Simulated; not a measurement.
# Ba8Bi8Zn4, r2SCAN: a self-consistent calculation at fixed positions

Program: an electronic-structure code (development build), plane waves with its own PAW datasets. The cell is a slab in vacuum. It was generated, and needn't be a real material.

## Input

Lengths are in Å, energies in eV and positions fractional. Keys for the starting density, mixing and convergence are left out.

```yaml
crystal:
  lattice:
    - [7.144636, 0.0, 0.0]
    - [-3.521891, -7.765897, 0.0]
    - [0.0, 0.0, 28.84853846]
  atoms:
    - { symbol: Ba, position: [0.300808, 0.57305, 0.35407432] }
    - { symbol: Ba, position: [0.041171, 0.131179, 0.57470184] }
    - { symbol: Ba, position: [0.579993, 0.172132, 0.32449101] }
    - { symbol: Ba, position: [0.332382, 0.739499, 0.54271395] }
    - { symbol: Ba, position: [0.635075, 0.318589, 0.48327736] }
    - { symbol: Ba, position: [0.385117, 0.853135, 0.70535769] }
    - { symbol: Ba, position: [0.982461, 0.979075, 0.41774962] }
    - { symbol: Ba, position: [0.759198, 0.553345, 0.63616931] }
    - { symbol: Bi, position: [0.087528, 0.186565, 0.29464231] }
    - { symbol: Bi, position: [0.833219, 0.735682, 0.51738995] }
    - { symbol: Bi, position: [0.776477, 0.55518, 0.37625322] }
    - { symbol: Bi, position: [0.528434, 0.120941, 0.59520981] }
    - { symbol: Bi, position: [0.443636, 0.919756, 0.42286765] }
    - { symbol: Bi, position: [0.223988, 0.494227, 0.64571596] }
    - { symbol: Bi, position: [0.175263, 0.370403, 0.47466876] }
    - { symbol: Bi, position: [0.927974, 0.948489, 0.68909301] }
    - { symbol: Zn, position: [0.564364, 0.670076, 0.44760824] }
    - { symbol: Zn, position: [0.299987, 0.204818, 0.66553298] }
    - { symbol: Zn, position: [0.043514, 0.642945, 0.44626295] }
    - { symbol: Zn, position: [0.842709, 0.213878, 0.66301553] }
kpoints:
  mp_grid: { grid: [3, 3, 1], shift: [0.0, 0.5, 0.0] }
magnetization:
  spin_polarized: false
scf:
  occupations: { method: fermi_dirac }
  lower_state_search: "off"
hamiltonian:
  pseudopotentials: { kind: paw }
  xc: r2scan
efield:
  axis: 3
  dipole_correction: true
basis:
  ecutwfc: 500
```

## Result

- Free energy: -160319.7124 eV per cell, -8015.9856 eV per atom (its zero depends on the PAW datasets)
- Energy extrapolated to zero smearing: -160319.5510 eV per cell
- Valence electrons: 248
- k-points at the start of the run: 5
- Spin: not polarised

Electrons near each atom are the smooth valence density's integral over a sphere (radii in Å: Ba 1.40, Bi 1.40, Zn 1.40). The spheres may overlap, only waves up to 11 Å⁻¹ are summed, and the values aren't ionic charges.

| Atom | Electrons |
|---|---|
| Ba 1 | 7.36 |
| Ba 2 | 7.40 |
| Ba 3 | 7.34 |
| Ba 4 | 7.37 |
| Ba 5 | 7.38 |
| Ba 6 | 7.34 |
| Ba 7 | 7.39 |
| Ba 8 | 7.36 |
| Bi 9 | 12.85 |
| Bi 10 | 13.06 |
| Bi 11 | 13.02 |
| Bi 12 | 13.00 |
| Bi 13 | 13.05 |
| Bi 14 | 13.02 |
| Bi 15 | 13.00 |
| Bi 16 | 13.00 |
| Zn 17 | 11.27 |
| Zn 18 | 11.14 |
| Zn 19 | 11.23 |
| Zn 20 | 11.16 |

Long-wave Fourier components of the smooth valence density, as its integral over the cell times exp(-iG·r), in electrons:

| h k l | d, Å | Re | Im |
|---|---|---|---|
| 0 0 1 | 28.849 | -175 | 15.7 |
| 0 0 2 | 14.424 | 33.0 | -8.27 |
| 0 0 3 | 9.616 | 46.8 | -21.2 |
| 0 1 0 | 7.766 | -0.37 | -5.26 |
| 0 1 1 | 7.499 | 16.3 | 7.42 |
| 0 1 -1 | 7.499 | 3.78 | -23.2 |
| 0 0 4 | 7.212 | -26.1 | 47.9 |
| 0 1 2 | 6.838 | -47.5 | 13.7 |
| 0 1 -2 | 6.838 | 3.48 | 47.8 |
| 1 0 0 | 6.507 | 9.97 | -6.48 |
| 1 -1 0 | 6.475 | 9.14 | 9.79 |
| 1 0 1 | 6.347 | 0.82 | 3.11 |
| 1 0 -1 | 6.347 | -4.47 | -1.37 |
| 1 -1 1 | 6.318 | -7.02 | -2.87 |

This state isn't known to be the ground state.
